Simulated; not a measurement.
# Er3In3Pd3, PBE: a self-consistent calculation at fixed positions

Program: an electronic-structure code (development build), plane waves with its own PAW datasets. The cell is a known structure type with other elements put in, then strained and with its atoms displaced. It was generated, and needn't be a real material.

## Input

Lengths are in Å, energies in eV and positions fractional. Keys for the starting density, mixing and convergence are left out.

```yaml
crystal:
  lattice:
    - [7.563078, 0.079588, -0.033237]
    - [-3.712614, 6.368876, -0.004929]
    - [-0.017093, -0.012796, 3.823423]
  atoms:
    - { symbol: Er, position: [0.609395, 0.011003, 0.496921] }
    - { symbol: Er, position: [0.420485, 0.425174, 0.43852] }
    - { symbol: Er, position: [0.963915, 0.58032, 0.420838] }
    - { symbol: In, position: [0.263417, 0.00572, 0.019356] }
    - { symbol: In, position: [0.770316, 0.719947, 0.060568] }
    - { symbol: In, position: [0.049998, 0.259491, 0.976607] }
    - { symbol: Pd, position: [0.999071, 0.979765, 0.45877] }
    - { symbol: Pd, position: [0.350505, 0.667322, 0.986819] }
    - { symbol: Pd, position: [0.672606, 0.370883, 0.013024] }
kpoints:
  mp_grid: { grid: [3, 3, 5], shift: [0.5, 0.5, 0.0] }
magnetization:
  spin_polarized: false
scf:
  occupations: { method: fermi_dirac }
  lower_state_search: "off"
hamiltonian:
  pseudopotentials: { kind: paw }
  xc: pbe
basis:
  ecutwfc: 420
```

## Result

- Free energy: -73973.3503 eV per cell, -8219.2611 eV per atom (its zero depends on the PAW datasets)
- Energy extrapolated to zero smearing: -73972.5188 eV per cell
- Valence electrons: 159
- k-points at the start of the run: 23
- Spin: not polarised

Electrons near each atom are the smooth valence density's integral over a sphere (radii in Å: Er 1.40, In 1.40, Pd 1.40). The spheres may overlap, only waves up to 11 Å⁻¹ are summed, and the values aren't ionic charges.

| Atom | Electrons |
|---|---|
| Er 1 | 19.99 |
| Er 2 | 20.19 |
| Er 3 | 20.28 |
| In 4 | 11.65 |
| In 5 | 12.09 |
| In 6 | 11.64 |
| Pd 7 | 17.64 |
| Pd 8 | 17.37 |
| Pd 9 | 17.69 |

Long-wave Fourier components of the smooth valence density, as its integral over the cell times exp(-iG·r), in electrons:

| h k l | d, Å | Re | Im |
|---|---|---|---|
| 1 0 0 | 6.574 | -3.01 | 5.29 |
| 1 -1 0 | 6.453 | 6.40 | -7.59 |
| 0 1 0 | 6.407 | -9.83 | 3.07 |
| 0 0 1 | 3.823 | -6.15 | -21.3 |
| 2 -1 0 | 3.781 | 20.5 | -23.2 |
| 1 1 0 | 3.753 | 8.04 | 8.22 |
| 1 -2 0 | 3.686 | 1.92 | 17.1 |
| 1 0 -1 | 3.321 | -9.44 | -3.82 |
| 1 -1 -1 | 3.295 | 6.12 | 4.06 |
| 0 1 -1 | 3.293 | -15.3 | -7.53 |
| 1 0 1 | 3.289 | -2.87 | -12.5 |
| 2 0 0 | 3.287 | 17.5 | 5.06 |
| 1 -1 1 | 3.283 | -13.9 | -7.80 |
| 0 1 1 | 3.274 | -7.56 | 8.12 |

This state isn't known to be the ground state.
